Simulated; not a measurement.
# YO6Ba2Nb, r2SCAN: a self-consistent calculation at fixed positions

Program: an electronic-structure code (development build), plane waves with its own PAW datasets. The cell is a slab in vacuum. It was generated, and needn't be a real material.

## Input

Lengths are in Å, energies in eV and positions fractional. Keys for the starting density, mixing and convergence are left out.

```yaml
crystal:
  lattice:
    - [5.999792, 0.0, 0.0]
    - [3.047114, 5.184795, 0.0]
    - [0.0, 0.0, 14.547432]
  atoms:
    - { symbol: "Y", position: [0.124434, 0.143696, 0.126705] }
    - { symbol: O, position: [0.494198, 0.945442, 0.218774] }
    - { symbol: O, position: [0.298062, 0.308692, 0.038168] }
    - { symbol: O, position: [0.768807, 0.311529, 0.040013] }
    - { symbol: O, position: [0.949616, 0.951069, 0.221525] }
    - { symbol: O, position: [0.950317, 0.482513, 0.216742] }
    - { symbol: O, position: [0.318522, 0.767064, 0.037805] }
    - { symbol: Ba, position: [0.44775, 0.478982, 0.21314] }
    - { symbol: Ba, position: [0.79546, 0.79853, 0.048638] }
    - { symbol: Nb, position: [0.785031, 0.805277, 0.300201] }
kpoints:
  mp_grid: { grid: [4, 4, 1], shift: [0.5, 0.5, 0.0] }
magnetization:
  spin_polarized: true
scf:
  occupations: { method: fermi_dirac }
hamiltonian:
  pseudopotentials: { kind: paw }
  xc: r2scan
basis:
  ecutwfc: 500
```

## Result

- Free energy: -23768.0442 eV per cell, -2376.8044 eV per atom (its zero depends on the PAW datasets)
- Energy extrapolated to zero smearing: -23767.9845 eV per cell
- Valence electrons: 80
- k-points at the start of the run: 8
- Spin: collinear
- Total spin moment of the cell: about 0.0 μB

Electrons near each atom are the smooth valence density's integral over a sphere (radii in Å: Y 1.40, O 0.95, Ba 1.40, Nb 1.40). The spheres may overlap, only waves up to 11 Å⁻¹ are summed, and the values aren't ionic charges. The spin moments are the program's own, from other spheres that don't overlap.

| Atom | Electrons | Spin moment, μB |
|---|---|---|
| Y 1 | 9.07 | -0.01 |
| O 2 | 5.70 | -0.03 |
| O 3 | 5.48 | -0.51 |
| O 4 | 5.45 | -0.57 |
| O 5 | 5.67 | 0.00 |
| O 6 | 5.67 | 0.01 |
| O 7 | 5.41 | -0.71 |
| Ba 8 | 7.32 | 0.02 |
| Ba 9 | 7.30 | 0.01 |
| Nb 10 | 11.53 | 0.53 |

Long-wave Fourier components of the smooth valence density, as the integral over the cell of the density times exp(-iG·r), in electrons:

| h k l | d, Å | Re | Im |
|---|---|---|---|
| 0 0 1 | 14.547 | 35.7 | -53.1 |
| 0 0 2 | 7.274 | -10.3 | -25.8 |
| 1 1 0 | 5.214 | -9.36 | 0.58 |
| 0 1 0 | 5.185 | 5.33 | 6.30 |
| 1 0 0 | 5.173 | 5.34 | 6.51 |
| 1 1 1 | 4.908 | 3.80 | 3.57 |
| 1 1 -1 | 4.908 | 0.74 | -14.3 |
| 0 1 1 | 4.884 | 6.91 | -11.1 |
| 0 1 -1 | 4.884 | -6.91 | -0.59 |
| 1 0 1 | 4.874 | 8.19 | -10.8 |
| 1 0 -1 | 4.874 | -5.87 | -0.67 |
| 0 0 3 | 4.849 | 4.99 | 2.97 |
| 1 1 2 | 4.237 | -1.07 | -7.37 |
| 1 1 -2 | 4.237 | 15.8 | -0.92 |

This state isn't known to be the ground state.
